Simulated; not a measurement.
# Pd6Te4Rb2, r2SCAN: a self-consistent calculation at fixed positions

Program: an electronic-structure code (development build), plane waves with its own PAW datasets. The cell is a known structure type with other elements put in, then strained and with its atoms displaced. It was generated, and needn't be a real material.

## Input

Lengths are in Å, energies in eV and positions fractional. Keys for the starting density, mixing and convergence are left out.

```yaml
crystal:
  lattice:
    - [0.003506, 4.459177, -0.01227]
    - [8.441643, -2.222927, -0.017792]
    - [3.475179, 0.025137, -8.119877]
  atoms:
    - { symbol: Pd, position: [0.697193, 0.385478, 0.541881] }
    - { symbol: Pd, position: [0.305684, 0.615934, 0.449946] }
    - { symbol: Te, position: [0.51723, 0.034299, 0.778606] }
    - { symbol: Te, position: [0.49236, 0.960192, 0.226151] }
    - { symbol: Te, position: [0.211519, 0.402564, 0.292335] }
    - { symbol: Te, position: [0.78399, 0.600659, 0.698958] }
    - { symbol: Pd, position: [0.058744, 0.124022, 0.588133] }
    - { symbol: Pd, position: [0.940141, 0.876111, 0.415697] }
    - { symbol: Rb, position: [0.109189, 0.258816, 0.959776] }
    - { symbol: Rb, position: [0.861354, 0.731437, 0.04782] }
    - { symbol: Pd, position: [0.603632, 0.180018, 0.363538] }
    - { symbol: Pd, position: [0.405058, 0.83088, 0.623298] }
kpoints:
  mp_grid: { grid: [4, 3, 3], shift: [0.0, 0.0, 0.0] }
magnetization:
  spin_polarized: false
scf:
  occupations: { method: fermi_dirac, width: 0.0297 }
  lower_state_search: "off"
hamiltonian:
  pseudopotentials: { kind: paw }
  xc: r2scan
basis:
  ecutwfc: 500
```

## Result

- Free energy: -76455.3969 eV per cell, -6371.2831 eV per atom (its zero depends on the PAW datasets)
- Energy extrapolated to zero smearing: -76455.3813 eV per cell
- Valence electrons: 190
- k-points at the start of the run: 19
- Spin: not polarised

Electrons near each atom are the smooth valence density's integral over a sphere (radii in Å: Pd 1.40, Te 1.40, Rb 1.40). The spheres may overlap, only waves up to 11 Å⁻¹ are summed, and the values aren't ionic charges.

| Atom | Electrons |
|---|---|
| Pd 1 | 17.19 |
| Pd 2 | 17.21 |
| Te 3 | 14.17 |
| Te 4 | 14.19 |
| Te 5 | 14.11 |
| Te 6 | 14.10 |
| Pd 7 | 17.24 |
| Pd 8 | 17.29 |
| Rb 9 | 7.48 |
| Rb 10 | 7.48 |
| Pd 11 | 17.28 |
| Pd 12 | 17.27 |

Long-wave Fourier components of the smooth valence density, as its integral over the cell times exp(-iG·r), in electrons:

| h k l | d, Å | Re | Im |
|---|---|---|---|
| 0 0 1 | 8.110 | -73.0 | -2.10 |
| 0 1 0 | 7.753 | 17.4 | 0.26 |
| 0 1 1 | 7.209 | -5.27 | 0.42 |
| 0 1 -1 | 4.744 | 10.6 | -2.63 |
| 0 1 2 | 4.375 | -3.18 | 1.32 |
| 1 -1 0 | 4.286 | -16.9 | 1.79 |
| 1 0 0 | 4.285 | -16.3 | 2.40 |
| 0 2 1 | 4.205 | 19.2 | -0.24 |
| 0 0 2 | 4.055 | 2.96 | -0.12 |
| 1 0 1 | 3.982 | -7.01 | 0.52 |
| 1 -1 -1 | 3.964 | -8.41 | -0.14 |
| 0 2 0 | 3.877 | 4.57 | 0.96 |
| 1 -1 1 | 3.636 | 18.2 | 1.97 |
| 1 0 -1 | 3.621 | 14.7 | -0.83 |

This state isn't known to be the ground state.
